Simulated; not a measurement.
# Cr2P8Sr2, r2SCAN: a self-consistent calculation at fixed positions

Program: an electronic-structure code (development build), plane waves with its own PAW datasets. The cell is a known structure type with other elements put in, at an estimated volume. It was generated, and needn't be a real material.

## Input

Lengths are in Å, energies in eV and positions fractional. Keys for the starting density, mixing and convergence are left out.

```yaml
crystal:
  lattice:
    - [0.0, 6.130952, 0.0]
    - [6.130952, 0.0, 0.0]
    - [3.065476, 3.065476, -5.900758]
  atoms:
    - { symbol: Cr, position: [0.0, 0.0, 0.0] }
    - { symbol: Cr, position: [0.5, 0.5, 0.0] }
    - { symbol: P, position: [0.4424, 0.4424, 0.7524] }
    - { symbol: P, position: [0.5576, 0.1948, 0.2476] }
    - { symbol: P, position: [0.8052, 0.8052, 0.7524] }
    - { symbol: P, position: [0.1948, 0.5576, 0.2476] }
    - { symbol: P, position: [0.9424, 0.3052, 0.7524] }
    - { symbol: P, position: [0.0576, 0.0576, 0.2476] }
    - { symbol: P, position: [0.3052, 0.9424, 0.7524] }
    - { symbol: P, position: [0.6948, 0.6948, 0.2476] }
    - { symbol: Sr, position: [0.75, 0.25, 0.5] }
    - { symbol: Sr, position: [0.25, 0.75, 0.5] }
kpoints:
  mp_grid: { grid: [4, 4, 3], shift: [0.0, 0.0, 0.5] }
magnetization:
  spin_polarized: false
scf:
  occupations: { method: fermi_dirac }
  lower_state_search: "off"
hamiltonian:
  pseudopotentials: { kind: paw }
  xc: r2scan
basis:
  ecutwfc: 500
```

## Result

- Free energy: -19942.5918 eV per cell, -1661.8826 eV per atom (its zero depends on the PAW datasets)
- Energy extrapolated to zero smearing: -19942.4971 eV per cell
- Valence electrons: 88
- k-points at the start of the run: 17
- Spin: not polarised

Electrons near each atom are the smooth valence density's integral over a sphere (radii in Å: Cr 1.40, P 1.39, Sr 1.40). The spheres may overlap, only waves up to 11 Å⁻¹ are summed, and the values aren't ionic charges.

| Atom | Electrons |
|---|---|
| Cr 1 | 14.21 |
| Cr 2 | 14.21 |
| P 3 | 4.54 |
| P 4 | 4.54 |
| P 5 | 4.54 |
| P 6 | 4.54 |
| P 7 | 4.54 |
| P 8 | 4.54 |
| P 9 | 4.54 |
| P 10 | 4.54 |
| Sr 11 | 8.53 |
| Sr 12 | 8.53 |

Long-wave Fourier components of the smooth valence density, as its integral over the cell times exp(-iG·r), in electrons:

| h k l | d, Å | Re | Im |
|---|---|---|---|
| 0 0 1 | 5.901 | 9.61 | 0.00 |
| 1 1 1 | 4.335 | 13.6 | 0.00 |
| 1 -1 0 | 4.335 | 13.7 | 0.00 |
| 1 1 0 | 3.494 | 31.7 | 0.00 |
| 1 1 2 | 3.494 | 31.7 | 0.00 |
| 1 -1 1 | 3.494 | 31.7 | 0.00 |
| 1 -1 -1 | 3.494 | 31.7 | 0.00 |
| 0 2 1 | 3.066 | 19.2 | 0.00 |
| 2 0 1 | 3.066 | 19.2 | 0.00 |
| 0 0 2 | 2.950 | 14.0 | 0.00 |
| 0 2 0 | 2.720 | 9.52 | 0.00 |
| 0 2 2 | 2.720 | 9.52 | 0.00 |
| 2 0 0 | 2.720 | 9.52 | 0.00 |
| 2 0 2 | 2.720 | 9.52 | 0.00 |

This state isn't known to be the ground state.
